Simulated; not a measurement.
# RhCs2I6, PBE: a self-consistent calculation at fixed positions

Program: an electronic-structure code (development build), plane waves with its own PAW datasets. The cell is a known structure type with other elements put in, at an estimated volume. It was generated, and needn't be a real material.

## Input

Lengths are in Å, energies in eV and positions fractional. Keys for the starting density, mixing and convergence are left out.

```yaml
crystal:
  lattice:
    - [8.184684, 0.0, 0.0]
    - [-4.092342, 7.088148, 0.0]
    - [0.0, 0.0, 6.567048]
  atoms:
    - { symbol: Rh, position: [0.0, 0.0, 0.5] }
    - { symbol: Cs, position: [0.6667, 0.3333, 0.19957] }
    - { symbol: Cs, position: [0.3333, 0.6667, 0.80043] }
    - { symbol: I, position: [0.1497, 0.2995, 0.2862] }
    - { symbol: I, position: [0.7005, 0.8502, 0.2862] }
    - { symbol: I, position: [0.1498, 0.8503, 0.2862] }
    - { symbol: I, position: [0.2995, 0.1497, 0.7138] }
    - { symbol: I, position: [0.8502, 0.7005, 0.7138] }
    - { symbol: I, position: [0.8503, 0.1498, 0.7138] }
kpoints:
  mp_grid: { grid: [3, 3, 3], shift: [0.0, 0.0, 0.5] }
magnetization:
  spin_polarized: false
scf:
  occupations: { method: fermi_dirac, width: 0.0949 }
  lower_state_search: "off"
hamiltonian:
  pseudopotentials: { kind: paw }
  xc: pbe
basis:
  ecutwfc: 420
```

## Result

- Free energy: -62827.9428 eV per cell, -6980.8825 eV per atom (its zero depends on the PAW datasets)
- Energy extrapolated to zero smearing: -62827.8174 eV per cell
- Valence electrons: 137
- k-points at the start of the run: 10
- Spin: not polarised

Electrons near each atom are the smooth valence density's integral over a sphere (radii in Å: Rh 1.40, Cs 1.40, I 1.40). The spheres may overlap, only waves up to 11 Å⁻¹ are summed, and the values aren't ionic charges.

| Atom | Electrons |
|---|---|
| Rh 1 | 16.62 |
| Cs 2 | 6.67 |
| Cs 3 | 6.67 |
| I 4 | 15.13 |
| I 5 | 15.13 |
| I 6 | 15.13 |
| I 7 | 15.13 |
| I 8 | 15.13 |
| I 9 | 15.13 |

Long-wave Fourier components of the smooth valence density, as its integral over the cell times exp(-iG·r), in electrons:

| h k l | d, Å | Re | Im |
|---|---|---|---|
| 0 1 0 | 7.088 | 35.1 | 0.00 |
| 1 0 0 | 7.088 | 35.1 | 0.00 |
| 1 -1 0 | 7.088 | 35.1 | 0.00 |
| 0 0 1 | 6.567 | -31.4 | 0.00 |
| 0 1 1 | 4.817 | -12.5 | 0.00 |
| 0 1 -1 | 4.817 | -29.3 | 0.00 |
| 1 0 1 | 4.817 | -29.3 | 0.00 |
| 1 0 -1 | 4.817 | -12.5 | 0.00 |
| 1 -1 1 | 4.817 | -12.4 | 0.00 |
| 1 -1 -1 | 4.817 | -29.3 | 0.00 |
| 1 1 0 | 4.092 | -0.28 | -0.03 |
| 1 -2 0 | 4.092 | -0.28 | -0.03 |
| 2 -1 0 | 4.092 | -0.28 | 0.03 |
| 0 2 0 | 3.544 | -24.7 | 0.00 |

This state isn't known to be the ground state.
